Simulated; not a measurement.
# Ag4Yb4, PBE: a self-consistent calculation at fixed positions

Program: an electronic-structure code (development build), plane waves with its own PAW datasets. The cell matches entry 1509566 of the Crystallography Open Database, at 1.028 times its volume per atom.

## Input

Lengths are in Å, energies in eV and positions fractional. Keys for the starting density, mixing and convergence are left out.

```yaml
crystal:
  lattice:
    - [7.65955559, 0.0, 0.0]
    - [0.0, 4.71279639, 0.0]
    - [0.0, 0.0, 6.08626874]
  atoms:
    - { symbol: Ag, position: [0.041, 0.25, 0.603] }
    - { symbol: Ag, position: [0.459, 0.75, 0.103] }
    - { symbol: Ag, position: [0.541, 0.25, 0.897] }
    - { symbol: Ag, position: [0.959, 0.75, 0.397] }
    - { symbol: Yb, position: [0.167, 0.25, 0.147] }
    - { symbol: Yb, position: [0.333, 0.75, 0.647] }
    - { symbol: Yb, position: [0.667, 0.25, 0.353] }
    - { symbol: Yb, position: [0.833, 0.75, 0.853] }
kpoints:
  mp_grid: { grid: [3, 4, 3], shift: [0.0, 0.5, 0.5] }
magnetization:
  spin_polarized: true
scf:
  occupations: { method: fermi_dirac }
hamiltonian:
  pseudopotentials: { kind: paw }
  xc: pbe
basis:
  ecutwfc: 420
```

## Result

- Free energy: -85544.6095 eV per cell, -10693.0762 eV per atom (its zero depends on the PAW datasets)
- Energy extrapolated to zero smearing: -85544.3996 eV per cell
- Valence electrons: 172
- k-points at the start of the run: 8
- Spin: collinear, with every site's spin moment under 0.01 μB

Electrons near each atom are the smooth valence density's integral over a sphere (radii in Å: Ag 1.40, Yb 1.40). The spheres may overlap, only waves up to 11 Å⁻¹ are summed, and the values aren't ionic charges.

| Atom | Electrons |
|---|---|
| Ag 1 | 18.13 |
| Ag 2 | 18.13 |
| Ag 3 | 18.13 |
| Ag 4 | 18.13 |
| Yb 5 | 21.96 |
| Yb 6 | 21.96 |
| Yb 7 | 21.96 |
| Yb 8 | 21.96 |

Long-wave Fourier components of the smooth valence density, as its integral over the cell times exp(-iG·r), in electrons:

| h k l | d, Å | Re | Im |
|---|---|---|---|
| 1 0 1 | 4.765 | -25.3 | 0.00 |
| 1 0 -1 | 4.765 | -25.3 | 0.00 |
| 2 0 0 | 3.830 | 13.6 | 0.00 |
| 0 1 1 | 3.726 | -23.6 | 0.00 |
| 0 1 -1 | 3.726 | 23.6 | 0.00 |
| 1 1 1 | 3.351 | -25.4 | 0.00 |
| 1 1 -1 | 3.351 | -25.4 | 0.00 |
| 1 -1 1 | 3.351 | 25.4 | 0.00 |
| 1 -1 -1 | 3.351 | 25.4 | 0.00 |
| 2 0 1 | 3.241 | -31.5 | 0.00 |
| 2 0 -1 | 3.241 | 31.5 | 0.00 |
| 0 0 2 | 3.043 | -4.28 | 0.00 |
| 2 1 0 | 2.972 | -81.2 | 0.00 |
| 2 -1 0 | 2.972 | 81.2 | 0.00 |

This state isn't known to be the ground state.
